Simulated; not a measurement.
# Ho2Cs2Ni2Se6, r2SCAN: a self-consistent calculation at fixed positions

Program: an electronic-structure code (development build), plane waves with its own PAW datasets. The cell is a known structure type with other elements put in, at an estimated volume. It was generated, and needn't be a real material.

## Input

Lengths are in Å, energies in eV and positions fractional. Keys for the starting density, mixing and convergence are left out.

```yaml
crystal:
  lattice:
    - [4.18551544, 0.0, 0.0]
    - [2.09275772, -7.80850849, 0.0]
    - [0.0, 0.0, -10.93548422]
  atoms:
    - { symbol: Ho, position: [0.0, 0.0, 0.0] }
    - { symbol: Ho, position: [0.0, 0.0, 0.5] }
    - { symbol: Cs, position: [0.74261, 0.51478, 0.75] }
    - { symbol: Cs, position: [0.25739, 0.48522, 0.25] }
    - { symbol: Ni, position: [0.45829, 0.08342, 0.75] }
    - { symbol: Ni, position: [0.54171, 0.91658, 0.25] }
    - { symbol: Se, position: [0.3798, 0.2404, 0.95469] }
    - { symbol: Se, position: [0.6202, 0.7596, 0.45469] }
    - { symbol: Se, position: [0.6202, 0.7596, 0.04531] }
    - { symbol: Se, position: [0.3798, 0.2404, 0.54531] }
    - { symbol: Se, position: [0.05976, 0.88048, 0.75] }
    - { symbol: Se, position: [0.94024, 0.11952, 0.25] }
kpoints:
  mp_grid: { grid: [5, 3, 2], shift: [0.5, 0.5, 0.0] }
magnetization:
  spin_polarized: false
scf:
  occupations: { method: fermi_dirac, width: 0.0719 }
  lower_state_search: standard
hamiltonian:
  pseudopotentials: { kind: paw }
  xc: r2scan
basis:
  ecutwfc: 500
```

## Result

- Free energy: -78601.4380 eV per cell, -6550.1198 eV per atom (its zero depends on the PAW datasets)
- Energy extrapolated to zero smearing: -78601.1806 eV per cell
- Valence electrons: 192
- k-points at the start of the run: 16
- Spin: not polarised

Electrons near each atom are the smooth valence density's integral over a sphere (radii in Å: Ho 1.40, Cs 1.40, Ni 1.38, Se 1.40). The spheres may overlap, only waves up to 11 Å⁻¹ are summed, and the values aren't ionic charges.

| Atom | Electrons |
|---|---|
| Ho 1 | 18.80 |
| Ho 2 | 18.80 |
| Cs 3 | 6.67 |
| Cs 4 | 6.67 |
| Ni 5 | 17.22 |
| Ni 6 | 17.22 |
| Se 7 | 15.03 |
| Se 8 | 15.03 |
| Se 9 | 15.03 |
| Se 10 | 15.03 |
| Se 11 | 15.02 |
| Se 12 | 15.02 |

Long-wave Fourier components of the smooth valence density, as its integral over the cell times exp(-iG·r), in electrons:

| h k l | d, Å | Re | Im |
|---|---|---|---|
| 0 1 0 | 7.809 | 79.0 | 0.00 |
| 0 1 1 | 6.355 | 12.0 | 0.00 |
| 0 1 -1 | 6.355 | -12.0 | 0.00 |
| 0 0 2 | 5.468 | 10.1 | 0.00 |
| 0 1 2 | 4.479 | -0.11 | 0.00 |
| 0 1 -2 | 4.479 | -0.11 | 0.00 |
| 1 0 0 | 4.043 | -11.5 | 0.00 |
| 1 1 0 | 4.043 | -11.5 | 0.00 |
| 0 2 0 | 3.904 | 6.78 | 0.00 |
| 1 0 1 | 3.792 | 17.7 | 0.00 |
| 1 0 -1 | 3.792 | -17.7 | 0.00 |
| 1 1 1 | 3.792 | -17.7 | 0.00 |
| 1 1 -1 | 3.792 | 17.7 | 0.00 |
| 0 2 1 | 3.677 | 4.24 | 0.00 |

This state isn't known to be the ground state.
